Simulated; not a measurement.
# Co2B2Nd, PBE: a self-consistent calculation at fixed positions

Program: an electronic-structure code (development build), plane waves with its own PAW datasets. The cell matches entry 1511000 of the Crystallography Open Database, at 1.048 times its volume per atom.

## Input

Lengths are in Å, energies in eV and positions fractional. Keys for the starting density, mixing and convergence are left out.

```yaml
crystal:
  lattice:
    - [-1.82118492, 1.82118492, 4.95010859]
    - [1.82118492, -1.82118492, 4.95010859]
    - [1.82118492, 1.82118492, -4.95010859]
  atoms:
    - { symbol: Co, position: [0.75, 0.25, 0.5], spin: 3.0 }
    - { symbol: Co, position: [0.25, 0.75, 0.5], spin: 3.0 }
    - { symbol: B, position: [0.375, 0.375, 0.0] }
    - { symbol: B, position: [0.625, 0.625, 0.0] }
    - { symbol: Nd, position: [0.0, 0.0, 0.0], spin: 3.0 }
  symmetry: { detect: false, time_reversal: true }
kpoints:
  mp_grid: { grid: [5, 5, 7], shift: [0.0, 0.0, 0.5] }
magnetization:
  spin_polarized: true
scf:
  occupations: { method: methfessel_paxton, width: 0.0135 }
  lower_state_search: "off"
hamiltonian:
  pseudopotentials: { kind: paw }
  xc: pbe
basis:
  ecutwfc: 420
```

## Result

- Free energy: -17896.3794 eV per cell, -3579.2759 eV per atom (its zero depends on the PAW datasets)
- Energy extrapolated to zero smearing: -17896.3794 eV per cell
- Valence electrons: 54
- k-points at the start of the run: 88
- Spin: collinear
- Total spin moment of the cell: about 3.0 μB

Electrons near each atom are the smooth valence density's integral over a sphere (radii in Å: Co 1.39, B 1.15, Nd 1.40). The spheres may overlap, only waves up to 11 Å⁻¹ are summed, and the values aren't ionic charges. The spin moments are the program's own, from other spheres that don't overlap.

| Atom | Electrons | Spin moment, μB |
|---|---|---|
| Co 1 | 16.99 | -0.12 |
| Co 2 | 16.99 | -0.12 |
| B 3 | 2.68 | 0.00 |
| B 4 | 2.68 | 0.00 |
| Nd 5 | 11.64 | 3.02 |

Long-wave Fourier components of the smooth valence density, as its integral over the cell times exp(-iG·r), in electrons:

| h k l | d, Å | Re | Im |
|---|---|---|---|
| 1 1 -1 | 4.950 | -19.9 | 0.00 |
| 0 1 0 | 3.418 | 5.31 | 0.00 |
| 0 1 -1 | 3.418 | 5.30 | 0.00 |
| 1 0 0 | 3.418 | 5.31 | 0.00 |
| 1 0 -1 | 3.418 | 5.31 | 0.00 |
| 0 0 1 | 2.575 | -15.8 | 0.00 |
| 1 -1 0 | 2.575 | -15.8 | 0.00 |
| 2 2 -2 | 2.475 | 25.4 | 0.00 |
| 1 2 -1 | 2.446 | 6.08 | 0.00 |
| 1 2 -2 | 2.446 | 6.08 | 0.00 |
| 2 1 -2 | 2.446 | 6.08 | 0.00 |
| 2 1 -1 | 2.446 | 6.07 | 0.00 |
| 0 2 -1 | 2.285 | 25.4 | 0.00 |
| 1 1 0 | 2.285 | 25.4 | 0.00 |

This state isn't known to be the ground state. An open f shell has many self-consistent states, and a run often ends in a higher one.
